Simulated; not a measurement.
# Yb4Au4Si4, PBE: a self-consistent calculation at fixed positions

Program: an electronic-structure code (development build), plane waves with its own PAW datasets. The cell is a known structure type with other elements put in, at an estimated volume. It was generated, and needn't be a real material.

## Input

Lengths are in Å, energies in eV and positions fractional. Keys for the starting density, mixing and convergence are left out.

```yaml
crystal:
  lattice:
    - [2.18396029, 3.78273069, 0.0]
    - [-2.18395928, 3.78273069, 7.05483241]
    - [4.36791957, 0.0, 7.05483241]
  atoms:
    - { symbol: Yb, position: [0.25, 0.75, 0.75] }
    - { symbol: Yb, position: [0.75, 0.25, 0.25] }
    - { symbol: Au, position: [0.3921, 0.9412, 0.2746] }
    - { symbol: Au, position: [0.8921, 0.4412, 0.7746] }
    - { symbol: Au, position: [0.10785, 0.22545, 0.55875] }
    - { symbol: Au, position: [0.60785, 0.72545, 0.05875] }
    - { symbol: Yb, position: [0.0, 0.0, 0.0] }
    - { symbol: Yb, position: [0.5, 0.5, 0.5] }
    - { symbol: Si, position: [0.3515, 0.3152, 0.9818] }
    - { symbol: Si, position: [0.8515, 0.8152, 0.4818] }
    - { symbol: Si, position: [0.14855, 0.51815, 0.18485] }
    - { symbol: Si, position: [0.64855, 0.01815, 0.68485] }
kpoints:
  mp_grid: { grid: [4, 3, 3], shift: [0.5, 0.5, 0.5] }
magnetization:
  spin_polarized: true
scf:
  occupations: { method: fermi_dirac }
hamiltonian:
  pseudopotentials: { kind: paw }
  xc: pbe
basis:
  ecutwfc: 420
```

## Result

- Free energy: -110328.8649 eV per cell, -9194.0721 eV per atom (its zero depends on the PAW datasets)
- Energy extrapolated to zero smearing: -110328.5931 eV per cell
- Valence electrons: 188
- k-points at the start of the run: 18
- Spin: collinear, with every site's spin moment under 0.01 μB

Electrons near each atom are the smooth valence density's integral over a sphere (radii in Å: Yb 1.40, Au 1.40, Si 1.40). The spheres may overlap, only waves up to 11 Å⁻¹ are summed, and the values aren't ionic charges.

| Atom | Electrons |
|---|---|
| Yb 1 | 22.15 |
| Yb 2 | 22.15 |
| Au 3 | 18.03 |
| Au 4 | 18.03 |
| Au 5 | 18.03 |
| Au 6 | 18.03 |
| Yb 7 | 22.11 |
| Yb 8 | 22.11 |
| Si 9 | 3.39 |
| Si 10 | 3.39 |
| Si 11 | 3.40 |
| Si 12 | 3.40 |

Long-wave Fourier components of the smooth valence density, as its integral over the cell times exp(-iG·r), in electrons:

| h k l | d, Å | Re | Im |
|---|---|---|---|
| 0 1 1 | 7.055 | 11.0 | 0.00 |
| 1 1 0 | 3.783 | 42.6 | -41.9 |
| 1 0 1 | 3.783 | 42.6 | 41.9 |
| 0 1 -1 | 3.783 | 42.6 | 41.9 |
| 0 2 2 | 3.527 | 18.3 | 0.00 |
| 1 0 -1 | 3.334 | -4.57 | -10.9 |
| 1 2 1 | 3.334 | -4.58 | -10.9 |
| 1 -1 0 | 3.334 | -4.58 | 10.9 |
| 1 1 2 | 3.334 | -4.57 | 10.9 |
| 0 2 0 | 3.334 | -4.58 | 10.9 |
| 0 0 2 | 3.334 | -4.57 | -10.9 |
| 1 -1 -2 | 2.580 | 78.6 | 29.8 |
| 1 3 2 | 2.580 | 78.6 | 29.8 |
| 1 -2 -1 | 2.580 | 78.7 | -29.8 |

This state isn't known to be the ground state.
